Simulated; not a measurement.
# Sr4Pr2As4, r2SCAN +U: a self-consistent calculation at fixed positions

Program: an electronic-structure code (development build), plane waves with its own PAW datasets. The cell is a known structure type with other elements put in, then strained and with its atoms displaced. It was generated, and needn't be a real material.

## Input

Lengths are in Å, energies in eV and positions fractional. Keys for the starting density, mixing and convergence are left out.

```yaml
crystal:
  lattice:
    - [4.577542, -0.065882, -0.006144]
    - [2.414017, -8.496067, 0.087371]
    - [0.010487, 0.081203, -7.345137]
  atoms:
    - { symbol: Sr, position: [0.265107, 0.403632, 0.394894] }
    - { symbol: Sr, position: [0.688884, 0.593363, 0.881764] }
    - { symbol: Sr, position: [0.441625, 0.077399, 0.739077] }
    - { symbol: Sr, position: [0.546828, 0.923333, 0.241487] }
    - { symbol: Pr, position: [0.10059, 0.806679, 0.577954] }
    - { symbol: Pr, position: [0.911795, 0.187956, 0.087917] }
    - { symbol: As, position: [0.05484, 0.875566, 0.947379] }
    - { symbol: As, position: [0.937257, 0.125381, 0.440808] }
    - { symbol: As, position: [0.338741, 0.341676, 0.981207] }
    - { symbol: As, position: [0.667928, 0.652666, 0.490413] }
kpoints:
  mp_grid: { grid: [4, 2, 3], shift: [0.0, 0.0, 0.5] }
magnetization:
  spin_polarized: false
scf:
  occupations: { method: methfessel_paxton, width: 0.0509 }
hamiltonian:
  pseudopotentials: { kind: paw }
  xc: r2scan
  hubbard:
    projectors: all-electron-ortho-atomic
    sites: [{ species: Pr, l: f, u_eff: 2.9 }]
basis:
  ecutwfc: 500
```

## Result

- Free energy: -47581.8554 eV per cell, -4758.1855 eV per atom (its zero depends on the PAW datasets)
- Energy extrapolated to zero smearing: -47581.8550 eV per cell
- Valence electrons: 126
- k-points at the start of the run: 14
- Spin: not polarised

Electrons near each atom are the smooth valence density's integral over a sphere (radii in Å: Sr 1.40, Pr 1.40, As 1.40). The spheres may overlap, only waves up to 11 Å⁻¹ are summed, and the values aren't ionic charges.

| Atom | Electrons |
|---|---|
| Sr 1 | 8.05 |
| Sr 2 | 8.05 |
| Sr 3 | 8.14 |
| Sr 4 | 8.15 |
| Pr 5 | 10.64 |
| Pr 6 | 10.65 |
| As 7 | 14.29 |
| As 8 | 14.32 |
| As 9 | 14.34 |
| As 10 | 14.39 |

Eigenvalues of the Hubbard occupation matrices (for one spin):

- Pr 5 4f: 0.01 0.01 0.02 0.02 0.02 0.02 0.98
- Pr 6 4f: 0.01 0.02 0.02 0.02 0.02 0.03 0.98

Long-wave Fourier components of the smooth valence density, as its integral over the cell times exp(-iG·r), in electrons:

| h k l | d, Å | Re | Im |
|---|---|---|---|
| 0 1 0 | 8.459 | 13.6 | -0.37 |
| 0 0 1 | 7.344 | -0.81 | 0.19 |
| 0 1 -1 | 5.606 | 13.1 | -11.8 |
| 0 1 1 | 5.487 | -11.1 | -14.8 |
| 1 1 0 | 4.450 | 8.52 | -0.92 |
| 1 0 0 | 4.385 | 8.87 | -0.62 |
| 0 2 0 | 4.229 | -9.08 | -0.70 |
| 1 1 -1 | 3.810 | 5.24 | 14.4 |
| 1 1 1 | 3.802 | -2.82 | 14.2 |
| 1 0 1 | 3.780 | 4.22 | -14.2 |
| 1 0 -1 | 3.751 | -6.25 | -9.77 |
| 0 2 -1 | 3.700 | -1.71 | 26.8 |
| 0 0 2 | 3.672 | 37.8 | 16.4 |
| 0 2 1 | 3.631 | 1.29 | 26.8 |

This state isn't known to be the ground state.
